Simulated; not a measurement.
# Co4O8Ag4, PBE +U: a self-consistent calculation at fixed positions

Program: an electronic-structure code (development build), plane waves with its own PAW datasets. The cell is a known structure type with other elements put in, at an estimated volume. It was generated, and needn't be a real material.

## Input

Lengths are in Å, energies in eV and positions fractional. Keys for the starting density, mixing and convergence are left out.

```yaml
crystal:
  lattice:
    - [1.52744107, 2.64560517, 0.0]
    - [-1.52744107, 2.64560517, 0.0]
    - [0.0, 0.0, 24.91956123]
  atoms:
    - { symbol: Co, position: [0.0, 0.0, 0.0] }
    - { symbol: Co, position: [0.0, 0.0, 0.5] }
    - { symbol: Co, position: [0.0, 0.0, 0.25] }
    - { symbol: Co, position: [0.0, 0.0, 0.75] }
    - { symbol: O, position: [0.3333, 0.3334, 0.04165] }
    - { symbol: O, position: [0.3333, 0.3334, 0.54165] }
    - { symbol: O, position: [0.6666, 0.6667, 0.29165] }
    - { symbol: O, position: [0.6666, 0.6667, 0.79165] }
    - { symbol: O, position: [0.3333, 0.3334, 0.20835] }
    - { symbol: O, position: [0.3333, 0.3334, 0.70835] }
    - { symbol: O, position: [0.6667, 0.6667, 0.45835] }
    - { symbol: O, position: [0.6667, 0.6667, 0.95835] }
    - { symbol: Ag, position: [0.3333, 0.3334, 0.125] }
    - { symbol: Ag, position: [0.3333, 0.3334, 0.625] }
    - { symbol: Ag, position: [0.6666, 0.6667, 0.375] }
    - { symbol: Ag, position: [0.6666, 0.6667, 0.875] }
kpoints:
  mp_grid: { grid: [7, 7, 1], shift: [0.0, 0.0, 0.0] }
magnetization:
  spin_polarized: true
scf:
  occupations: { method: fermi_dirac }
hamiltonian:
  pseudopotentials: { kind: paw }
  xc: pbe
  hubbard:
    projectors: all-electron-ortho-atomic
    sites: [{ species: Co, l: d, u_eff: 5.22 }]
basis:
  ecutwfc: 420
```

## Result

- Free energy: -55387.8339 eV per cell, -3461.7396 eV per atom (its zero depends on the PAW datasets)
- Energy extrapolated to zero smearing: -55387.7279 eV per cell
- Valence electrons: 192
- k-points at the start of the run: 25
- Spin: collinear
- Total spin moment of the cell: about 8.0 μB

Electrons near each atom are the smooth valence density's integral over a sphere (radii in Å: Co 1.39, O 0.95, Ag 1.40). The spheres may overlap, only waves up to 11 Å⁻¹ are summed, and the values aren't ionic charges. The spin moments are the program's own, from other spheres that don't overlap.

| Atom | Electrons | Spin moment, μB |
|---|---|---|
| Co 1 | 16.70 | 2.30 |
| Co 2 | 16.70 | 2.30 |
| Co 3 | 16.70 | 2.30 |
| Co 4 | 16.70 | 2.30 |
| O 5 | 5.63 | -0.19 |
| O 6 | 5.63 | -0.19 |
| O 7 | 5.63 | -0.19 |
| O 8 | 5.63 | -0.19 |
| O 9 | 5.63 | -0.19 |
| O 10 | 5.63 | -0.19 |
| O 11 | 5.63 | -0.19 |
| O 12 | 5.63 | -0.19 |
| Ag 13 | 18.08 | -0.09 |
| Ag 14 | 18.08 | -0.09 |
| Ag 15 | 18.08 | -0.09 |
| Ag 16 | 18.08 | -0.09 |

Long-wave Fourier components of the smooth valence density, as its integral over the cell times exp(-iG·r), in electrons:

| h k l | d, Å | Re | Im |
|---|---|---|---|
| 0 0 4 | 6.230 | 16.6 | 0.00 |
| 0 0 8 | 3.115 | 84.3 | 0.00 |
| 1 0 0 | 2.646 | 7.35 | -0.01 |
| 0 1 0 | 2.646 | 7.35 | 0.01 |
| 1 1 0 | 2.646 | 7.37 | 0.00 |
| 0 1 2 | 2.588 | -52.3 | 0.02 |
| 0 1 -2 | 2.588 | 52.3 | -0.02 |
| 1 0 2 | 2.588 | -52.3 | -0.01 |
| 1 0 -2 | 2.588 | 52.3 | 0.02 |
| 1 1 2 | 2.588 | 52.3 | 0.00 |
| 1 1 -2 | 2.588 | -52.3 | 0.00 |
| 0 1 4 | 2.435 | 57.6 | 0.00 |
| 0 1 -4 | 2.435 | 57.6 | 0.00 |
| 1 0 4 | 2.435 | 57.6 | 0.01 |

This state isn't known to be the ground state.
